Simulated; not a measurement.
# NO2C2H5, r2SCAN: a self-consistent calculation at fixed positions

Program: an electronic-structure code (development build), plane waves with its own PAW datasets. The system is an isolated atom, molecule or cluster in a periodic box.

## Input

Lengths are in Å, energies in eV and positions fractional. Keys for the starting density, mixing and convergence are left out.

```yaml
crystal:
  lattice:
    - [12.966862, 0.0, 0.0]
    - [0.0, 11.754872, 0.0]
    - [0.0, 0.0, 11.81356]
  atoms:
    - { symbol: "N", position: [0.582560787, 0.553012129, 0.415803058], spin: 0.2 }
    - { symbol: O, position: [0.550325887, 0.438599999, 0.389297362], spin: 0.2 }
    - { symbol: C, position: [0.484645952, 0.420404162, 0.485693709], spin: 0.2 }
    - { symbol: C, position: [0.445566292, 0.545201845, 0.530436249], spin: 0.2 }
    - { symbol: O, position: [0.508473669, 0.621342569, 0.458990505], spin: 0.2 }
    - { symbol: H, position: [0.63617983, 0.548596753, 0.473615417] }
    - { symbol: H, position: [0.516860677, 0.378657431, 0.549844137] }
    - { symbol: H, position: [0.415349915, 0.379667994, 0.454352351] }
    - { symbol: H, position: [0.36382017, 0.55605995, 0.516417554] }
    - { symbol: H, position: [0.47305149, 0.550671353, 0.610702638] }
kpoints:
  mp_grid: { grid: [1, 1, 1], shift: [0.0, 0.0, 0.0] }
magnetization:
  spin_polarized: true
scf:
  occupations: { method: gaussian, width: 0.0109 }
hamiltonian:
  pseudopotentials: { kind: paw }
  xc: r2scan
basis:
  ecutwfc: 500
total_charge: 1
```

## Result

- Free energy: -2092.5892 eV per cell, -209.2589 eV per atom (its zero depends on the PAW datasets)
- Energy extrapolated to zero smearing: -2092.5892 eV per cell
- Valence electrons: 29
- k-points at the start of the run: 1
- Spin: collinear
- Total spin moment of the cell: about 1.0 μB

Electrons near each atom are the smooth valence density's integral over a sphere (radii in Å: N 1.02, O 0.95, C 1.06, H 0.66). The spheres may overlap, only waves up to 11 Å⁻¹ are summed, and the values aren't ionic charges. The spin moments are the program's own, from other spheres that don't overlap.

| Atom | Electrons | Spin moment, μB |
|---|---|---|
| N 1 | 5.52 | 0.15 |
| O 2 | 5.81 | 0.09 |
| C 3 | 4.76 | 0.01 |
| C 4 | 4.62 | 0.01 |
| O 5 | 5.90 | 0.15 |
| H 6 | 1.01 | 0.03 |
| H 7 | 1.01 | 0.00 |
| H 8 | 0.89 | 0.00 |
| H 9 | 0.88 | 0.00 |
| H 10 | 0.98 | 0.01 |

Long-wave Fourier components of the smooth valence density, as its integral over the cell times exp(-iG·r), in electrons:

| h k l | d, Å | Re | Im |
|---|---|---|---|
| 1 0 0 | 12.967 | -26.5 | 2.25 |
| 0 0 1 | 11.814 | -25.6 | -6.74 |
| 0 1 0 | 11.755 | -24.7 | 2.19 |
| 1 0 1 | 8.733 | 26.2 | 4.58 |
| 1 0 -1 | 8.733 | 20.7 | -7.64 |
| 1 1 0 | 8.709 | 22.2 | -3.98 |
| 1 -1 0 | 8.709 | 22.7 | -0.14 |
| 0 1 1 | 8.333 | 21.6 | 3.51 |
| 0 1 -1 | 8.333 | 21.8 | -8.07 |
| 1 1 1 | 7.010 | -21.8 | -1.56 |
| 1 1 -1 | 7.010 | -17.1 | 8.42 |
| 1 -1 1 | 7.010 | -22.6 | -6.09 |
| 1 -1 -1 | 7.010 | -17.4 | 4.85 |
| 2 0 0 | 6.483 | 20.2 | -3.85 |

This state isn't known to be the ground state.
